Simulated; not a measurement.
# I4F4O8, PBE: a self-consistent calculation at fixed positions

Program: an electronic-structure code (development build), plane waves with its own PAW datasets. The cell is strained, with displaced atoms. It was generated, and needn't be a real material.

## Input

Lengths are in Å, energies in eV and positions fractional. Keys for the starting density, mixing and convergence are left out.

```yaml
crystal:
  lattice:
    - [5.366266, 0.099543, 0.005796]
    - [0.103659, 5.726653, 0.094736]
    - [0.00819, 0.128555, 7.84779]
  atoms:
    - { symbol: I, position: [0.202933, 0.601809, 0.163121] }
    - { symbol: I, position: [0.293565, 0.398118, 0.662198] }
    - { symbol: I, position: [0.710898, 0.903757, 0.837952] }
    - { symbol: I, position: [0.795107, 0.105537, 0.335762] }
    - { symbol: F, position: [0.362853, 0.316307, 0.083973] }
    - { symbol: F, position: [0.135683, 0.674863, 0.587235] }
    - { symbol: F, position: [0.865587, 0.178099, 0.916698] }
    - { symbol: F, position: [0.638727, 0.820292, 0.417161] }
    - { symbol: O, position: [0.938472, 0.452296, 0.239148] }
    - { symbol: O, position: [0.560096, 0.548529, 0.748134] }
    - { symbol: O, position: [0.428466, 0.055309, 0.750719] }
    - { symbol: O, position: [0.066508, 0.94349, 0.257718] }
    - { symbol: O, position: [0.111445, 0.666261, 0.949862] }
    - { symbol: O, position: [0.398166, 0.334904, 0.447469] }
    - { symbol: O, position: [0.594679, 0.830305, 0.049974] }
    - { symbol: O, position: [0.89986, 0.160762, 0.54897] }
kpoints:
  mp_grid: { grid: [4, 3, 3], shift: [0.5, 0.5, 0.5] }
magnetization:
  spin_polarized: false
scf:
  occupations: { method: methfessel_paxton, width: 0.0135 }
  lower_state_search: "off"
hamiltonian:
  pseudopotentials: { kind: paw }
  xc: pbe
basis:
  ecutwfc: 420
```

## Result

- Free energy: -37803.4902 eV per cell, -2362.7181 eV per atom (its zero depends on the PAW datasets)
- Energy extrapolated to zero smearing: -37803.4902 eV per cell
- Valence electrons: 144
- k-points at the start of the run: 18
- Spin: not polarised

Electrons near each atom are the smooth valence density's integral over a sphere (radii in Å: I 1.40, F 0.96, O 0.95). The spheres may overlap, only waves up to 11 Å⁻¹ are summed, and the values aren't ionic charges.

| Atom | Electrons |
|---|---|
| I 1 | 15.95 |
| I 2 | 15.86 |
| I 3 | 15.64 |
| I 4 | 15.70 |
| F 5 | 6.71 |
| F 6 | 6.76 |
| F 7 | 6.70 |
| F 8 | 6.69 |
| O 9 | 5.78 |
| O 10 | 5.70 |
| O 11 | 5.74 |
| O 12 | 5.75 |
| O 13 | 5.75 |
| O 14 | 5.70 |
| O 15 | 5.68 |
| O 16 | 5.70 |

Long-wave Fourier components of the smooth valence density, as the integral over the cell of the density times exp(-iG·r), in electrons:

| h k l | d, Å | Re | Im |
|---|---|---|---|
| 0 0 1 | 7.845 | 0.25 | -0.12 |
| 0 1 0 | 5.721 | -0.08 | -0.54 |
| 1 0 0 | 5.364 | 0.65 | -0.91 |
| 0 1 1 | 4.697 | 0.24 | 13.9 |
| 0 1 -1 | 4.552 | -0.39 | 13.1 |
| 1 0 1 | 4.430 | 0.41 | -17.6 |
| 1 0 -1 | 4.425 | -0.23 | 17.4 |
| 1 1 0 | 3.986 | 0.62 | 43.4 |
| 0 0 2 | 3.922 | -13.5 | -0.34 |
| 1 -1 0 | 3.844 | -0.09 | 41.8 |
| 1 1 1 | 3.589 | -7.47 | -12.6 |
| 1 1 -1 | 3.520 | -6.33 | 12.0 |
| 1 -1 -1 | 3.481 | -7.42 | -13.1 |
| 1 -1 1 | 3.423 | -8.05 | 13.3 |

This state isn't known to be the ground state.
